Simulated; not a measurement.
# O6Ba2Mn2, r2SCAN: a self-consistent calculation at fixed positions

Program: an electronic-structure code (development build), plane waves with its own PAW datasets. The cell matches entry 4002228 of the Crystallography Open Database, at 0.980 times its volume per atom.

## Input

Lengths are in Å, energies in eV and positions fractional. Keys for the starting density, mixing and convergence are left out.

```yaml
crystal:
  lattice:
    - [5.66136176, 0.0, 0.0]
    - [-2.83068088, 4.9028877, 0.0]
    - [0.0, 0.0, 4.78291741]
  atoms:
    - { symbol: O, position: [0.1495, 0.299, 0.25] }
    - { symbol: O, position: [0.8505, 0.1495, 0.75] }
    - { symbol: O, position: [0.701, 0.8505, 0.25] }
    - { symbol: O, position: [0.8505, 0.701, 0.75] }
    - { symbol: O, position: [0.1495, 0.8505, 0.25] }
    - { symbol: O, position: [0.299, 0.1495, 0.75] }
    - { symbol: Ba, position: [0.3333, 0.6667, 0.75] }
    - { symbol: Ba, position: [0.6666, 0.3333, 0.25] }
    - { symbol: Mn, position: [0.0, 0.0, 0.0] }
    - { symbol: Mn, position: [0.0, 0.0, 0.5] }
kpoints:
  mp_grid: { grid: [4, 4, 4], shift: [0.0, 0.0, 0.0] }
magnetization:
  spin_polarized: false
scf:
  occupations: { method: fermi_dirac }
  lower_state_search: "off"
hamiltonian:
  pseudopotentials: { kind: paw }
  xc: r2scan
basis:
  ecutwfc: 500
```

## Result

- Free energy: -23155.6961 eV per cell, -2315.5696 eV per atom (its zero depends on the PAW datasets)
- Energy extrapolated to zero smearing: -23155.5774 eV per cell
- Valence electrons: 86
- k-points at the start of the run: 21
- Spin: not polarised

Electrons near each atom are the smooth valence density's integral over a sphere (radii in Å: O 0.95, Ba 1.40, Mn 1.40). The spheres may overlap, only waves up to 11 Å⁻¹ are summed, and the values aren't ionic charges.

| Atom | Electrons |
|---|---|
| O 1 | 5.71 |
| O 2 | 5.71 |
| O 3 | 5.71 |
| O 4 | 5.71 |
| O 5 | 5.71 |
| O 6 | 5.71 |
| Ba 7 | 7.34 |
| Ba 8 | 7.34 |
| Mn 9 | 16.31 |
| Mn 10 | 16.31 |

Long-wave Fourier components of the smooth valence density, as its integral over the cell times exp(-iG·r), in electrons:

| h k l | d, Å | Re | Im |
|---|---|---|---|
| 0 1 0 | 4.903 | 28.6 | 0.00 |
| 1 0 0 | 4.903 | 28.6 | 0.00 |
| 1 -1 0 | 4.903 | 28.6 | 0.00 |
| 0 1 1 | 3.424 | -0.91 | 0.00 |
| 0 1 -1 | 3.424 | 0.91 | 0.00 |
| 1 0 1 | 3.424 | 0.91 | 0.00 |
| 1 0 -1 | 3.424 | -0.91 | 0.00 |
| 1 -1 1 | 3.424 | -0.91 | 0.00 |
| 1 -1 -1 | 3.424 | 0.91 | 0.00 |
| 1 1 0 | 2.831 | 18.1 | 0.00 |
| 1 -2 0 | 2.831 | 18.1 | 0.00 |
| 2 -1 0 | 2.831 | 18.1 | 0.00 |
| 0 2 0 | 2.451 | 4.72 | 0.00 |
| 2 0 0 | 2.451 | 4.72 | 0.00 |

This state isn't known to be the ground state.
